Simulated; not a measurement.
# Y2Cl6, a composed functional: a self-consistent calculation at fixed positions

Program: an electronic-structure code (development build), plane waves with its own PAW datasets. The cell is a known structure type with other elements put in, at an estimated volume, with no exact symmetry. It was generated, and needn't be a real material.

## Input

Lengths are in Å, energies in eV and positions fractional. Keys for the starting density, mixing and convergence are left out.

```yaml
crystal:
  lattice:
    - [6.58689154, -0.03281892, 0.04198681]
    - [-3.32186733, 5.80410444, 0.04253004]
    - [-3.2666469, 2.00901034, 5.82386082]
  atoms:
    - { symbol: "Y", position: [0.984534, 0.982444, 0.008097] }
    - { symbol: "Y", position: [0.508787, 0.50671, 0.500227] }
    - { symbol: Cl, position: [0.149038, 0.65063, 0.265145] }
    - { symbol: Cl, position: [0.381746, 0.277708, 0.257695] }
    - { symbol: Cl, position: [0.745685, 0.847687, 0.272609] }
    - { symbol: Cl, position: [0.853111, 0.332826, 0.771325] }
    - { symbol: Cl, position: [0.654943, 0.729562, 0.76595] }
    - { symbol: Cl, position: [0.256333, 0.146648, 0.738579] }
kpoints:
  mp_grid: { grid: [4, 4, 3], shift: [0.0, 0.0, 0.0] }
magnetization:
  spin_polarized: false
scf:
  occupations: { method: fermi_dirac }
  lower_state_search: "off"
hamiltonian:
  pseudopotentials: { kind: paw }
  xc: { exchange: { slater: 0.33, rpbe: 0.67 }, correlation: lyp }
basis:
  ecutwfc: 420
```

## Result

- Free energy: -14017.3674 eV per cell, -1752.1709 eV per atom (its zero depends on the PAW datasets)
- Energy extrapolated to zero smearing: -14017.3674 eV per cell
- Valence electrons: 64
- k-points at the start of the run: 26
- Spin: not polarised

Electrons near each atom are the smooth valence density's integral over a sphere (radii in Å: Y 1.40, Cl 1.28). The spheres may overlap, only waves up to 11 Å⁻¹ are summed, and the values aren't ionic charges.

| Atom | Electrons |
|---|---|
| Y 1 | 9.01 |
| Y 2 | 9.24 |
| Cl 3 | 6.33 |
| Cl 4 | 6.30 |
| Cl 5 | 6.39 |
| Cl 6 | 6.33 |
| Cl 7 | 6.33 |
| Cl 8 | 6.31 |

Long-wave Fourier components of the smooth valence density, as its integral over the cell times exp(-iG·r), in electrons:

| h k l | d, Å | Re | Im |
|---|---|---|---|
| 0 0 1 | 5.822 | -0.78 | -0.40 |
| 1 -1 -1 | 5.461 | -1.13 | 0.23 |
| 0 1 0 | 5.457 | -1.26 | 1.02 |
| 1 0 0 | 5.454 | -1.06 | 2.02 |
| 0 1 1 | 4.873 | 21.7 | 0.53 |
| 1 -1 0 | 4.803 | 22.1 | -0.64 |
| 1 0 -1 | 4.726 | 21.0 | 1.00 |
| 1 0 1 | 3.503 | 7.54 | 1.69 |
| 1 -1 -2 | 3.477 | 8.09 | 1.24 |
| 0 1 -1 | 3.449 | 5.83 | -0.45 |
| 1 -2 -1 | 3.343 | -1.26 | -0.35 |
| 1 1 0 | 3.314 | 2.53 | 1.44 |
| 2 -1 -1 | 3.293 | 2.04 | -0.22 |
| 0 1 2 | 3.020 | -0.59 | -0.30 |

This state isn't known to be the ground state.
